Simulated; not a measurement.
# C6H6, a composed functional: a self-consistent calculation at fixed positions

Program: an electronic-structure code (development build), plane waves with its own PAW datasets. The system is an isolated atom, molecule or cluster in a periodic box.

## Input

Lengths are in Å, energies in eV and positions fractional. Keys for the starting density, mixing and convergence are left out.

```yaml
crystal:
  lattice:
    - [12.791204, 0.0, 0.0]
    - [0.0, 14.230881, 0.0]
    - [0.0, 0.0, 13.63379]
  atoms:
    - { symbol: C, position: [0.459424717, 0.423799857, 0.456180838] }
    - { symbol: C, position: [0.427398988, 0.510641053, 0.422998554] }
    - { symbol: C, position: [0.47640964, 0.584034435, 0.464429551] }
    - { symbol: C, position: [0.535210144, 0.586480152, 0.541788947] }
    - { symbol: C, position: [0.565326601, 0.491688828, 0.577383111] }
    - { symbol: C, position: [0.524281393, 0.417699252, 0.539133772] }
    - { symbol: H, position: [0.42473163, 0.359395676, 0.4208397] }
    - { symbol: H, position: [0.381073224, 0.516495327, 0.357522395] }
    - { symbol: H, position: [0.456649066, 0.657478319, 0.435305095] }
    - { symbol: H, position: [0.570216062, 0.645335407, 0.572186012] }
    - { symbol: H, position: [0.618926776, 0.485973665, 0.642477605] }
    - { symbol: H, position: [0.550906616, 0.342521681, 0.565382681] }
kpoints:
  mp_grid: { grid: [1, 1, 1], shift: [0.0, 0.0, 0.0] }
magnetization:
  spin_polarized: false
scf:
  occupations: { method: fermi_dirac, width: 0.0412 }
  lower_state_search: "off"
hamiltonian:
  pseudopotentials: { kind: paw }
  xc: { exchange: r2scan, correlation: pbe }
basis:
  ecutwfc: 500
```

## Result

- Free energy: -1605.7785 eV per cell, -133.8149 eV per atom (its zero depends on the PAW datasets)
- Energy extrapolated to zero smearing: -1605.7785 eV per cell
- Valence electrons: 30
- k-points at the start of the run: 1
- Spin: not polarised

Electrons near each atom are the smooth valence density's integral over a sphere (radii in Å: C 1.06, H 0.66). The spheres may overlap, only waves up to 11 Å⁻¹ are summed, and the values aren't ionic charges.

| Atom | Electrons |
|---|---|
| C 1 | 4.68 |
| C 2 | 4.86 |
| C 3 | 4.95 |
| C 4 | 4.82 |
| C 5 | 4.74 |
| C 6 | 4.82 |
| H 7 | 0.84 |
| H 8 | 0.90 |
| H 9 | 0.83 |
| H 10 | 0.95 |
| H 11 | 0.84 |
| H 12 | 0.78 |

Long-wave Fourier components of the smooth valence density, as its integral over the cell times exp(-iG·r), in electrons:

| h k l | d, Å | Re | Im |
|---|---|---|---|
| 0 1 0 | 14.231 | -25.7 | 0.35 |
| 0 0 1 | 13.634 | -26.8 | 0.02 |
| 1 0 0 | 12.791 | -27.3 | -0.27 |
| 0 1 1 | 9.845 | 23.0 | -0.34 |
| 0 1 -1 | 9.845 | 22.6 | -0.36 |
| 1 1 0 | 9.513 | 23.1 | -0.08 |
| 1 -1 0 | 9.513 | 23.4 | 0.63 |
| 1 0 1 | 9.328 | 20.8 | 0.17 |
| 1 0 -1 | 9.328 | 28.2 | 0.29 |
| 1 1 1 | 7.802 | -17.5 | 0.17 |
| 1 1 -1 | 7.802 | -23.7 | 0.05 |
| 1 -1 1 | 7.802 | -17.5 | -0.59 |
| 1 -1 -1 | 7.802 | -24.5 | -0.61 |
| 0 2 0 | 7.115 | 15.4 | -0.41 |

This state isn't known to be the ground state.
